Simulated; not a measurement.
# TbRu3B2, a composed functional +U: a self-consistent calculation at fixed positions

Program: an electronic-structure code (development build), plane waves with its own PAW datasets. The cell is strained, with displaced atoms. It was generated, and needn't be a real material.

## Input

Lengths are in Å, energies in eV and positions fractional. Keys for the starting density, mixing and convergence are left out.

```yaml
crystal:
  lattice:
    - [5.322008, 0.007632, -0.008715]
    - [-2.654395, 4.62753, 6.5e-05]
    - [-0.004774, -0.002715, 2.92553]
  atoms:
    - { symbol: Tb, position: [0.00247, 0.996399, 0.978037] }
    - { symbol: Ru, position: [0.491953, 0.991124, 0.488254] }
    - { symbol: Ru, position: [0.491572, 0.497465, 0.502442] }
    - { symbol: Ru, position: [0.011612, 0.51597, 0.514368] }
    - { symbol: B, position: [0.340946, 0.658399, 0.001099] }
    - { symbol: B, position: [0.65851, 0.331947, 0.005374] }
kpoints:
  mp_grid: { grid: [4, 4, 6], shift: [0.5, 0.5, 0.0] }
magnetization:
  spin_polarized: false
scf:
  occupations: { method: fermi_dirac }
hamiltonian:
  pseudopotentials: { kind: paw }
  xc: { exchange: { pbe: 0.52, b88: 0.48 }, correlation: lda }
  hubbard:
    projectors: all-electron-ortho-atomic
    sites:
      - { species: Ru, l: d, u_eff: 2.54 }
      - { species: Tb, l: f, u_eff: 6.16 }
basis:
  ecutwfc: 420
```

## Result

- Free energy: -28147.2371 eV per cell, -4691.2062 eV per atom (its zero depends on the PAW datasets)
- Energy extrapolated to zero smearing: -28147.1927 eV per cell
- Valence electrons: 73
- k-points at the start of the run: 48
- Spin: not polarised

Electrons near each atom are the smooth valence density's integral over a sphere (radii in Å: Tb 1.40, Ru 1.40, B 1.15). The spheres may overlap, only waves up to 11 Å⁻¹ are summed, and the values aren't ionic charges.

| Atom | Electrons |
|---|---|
| Tb 1 | 16.98 |
| Ru 2 | 15.88 |
| Ru 3 | 15.99 |
| Ru 4 | 15.86 |
| B 5 | 3.58 |
| B 6 | 3.32 |

Eigenvalues of the Hubbard occupation matrices (for one spin):

- Tb 1 4f: 0.02 0.02 0.04 1.00 1.00 1.00 1.00
- Ru 2 4d: 0.62 0.69 0.73 0.79 0.85
- Ru 3 4d: 0.61 0.70 0.73 0.79 0.85
- Ru 4 4d: 0.63 0.69 0.73 0.78 0.85

Long-wave Fourier components of the smooth valence density, as its integral over the cell times exp(-iG·r), in electrons:

| h k l | d, Å | Re | Im |
|---|---|---|---|
| 0 1 0 | 4.631 | -0.14 | 2.08 |
| 1 0 0 | 4.620 | -0.28 | -2.52 |
| 1 -1 0 | 4.609 | 0.16 | -0.32 |
| 0 0 1 | 2.925 | -14.5 | 1.81 |
| 1 1 0 | 2.674 | 4.06 | 1.34 |
| 1 -2 0 | 2.667 | 3.83 | 0.66 |
| 2 -1 0 | 2.661 | 3.90 | -0.62 |
| 1 0 -1 | 2.476 | 16.4 | -1.31 |
| 0 1 -1 | 2.475 | 16.6 | -0.85 |
| 1 -1 -1 | 2.472 | 16.6 | -1.80 |
| 0 1 1 | 2.471 | 16.4 | -0.99 |
| 1 -1 1 | 2.468 | 16.6 | 0.91 |
| 1 0 1 | 2.467 | 16.5 | 3.79 |
| 0 2 0 | 2.316 | 29.8 | -0.05 |

This state isn't known to be the ground state.
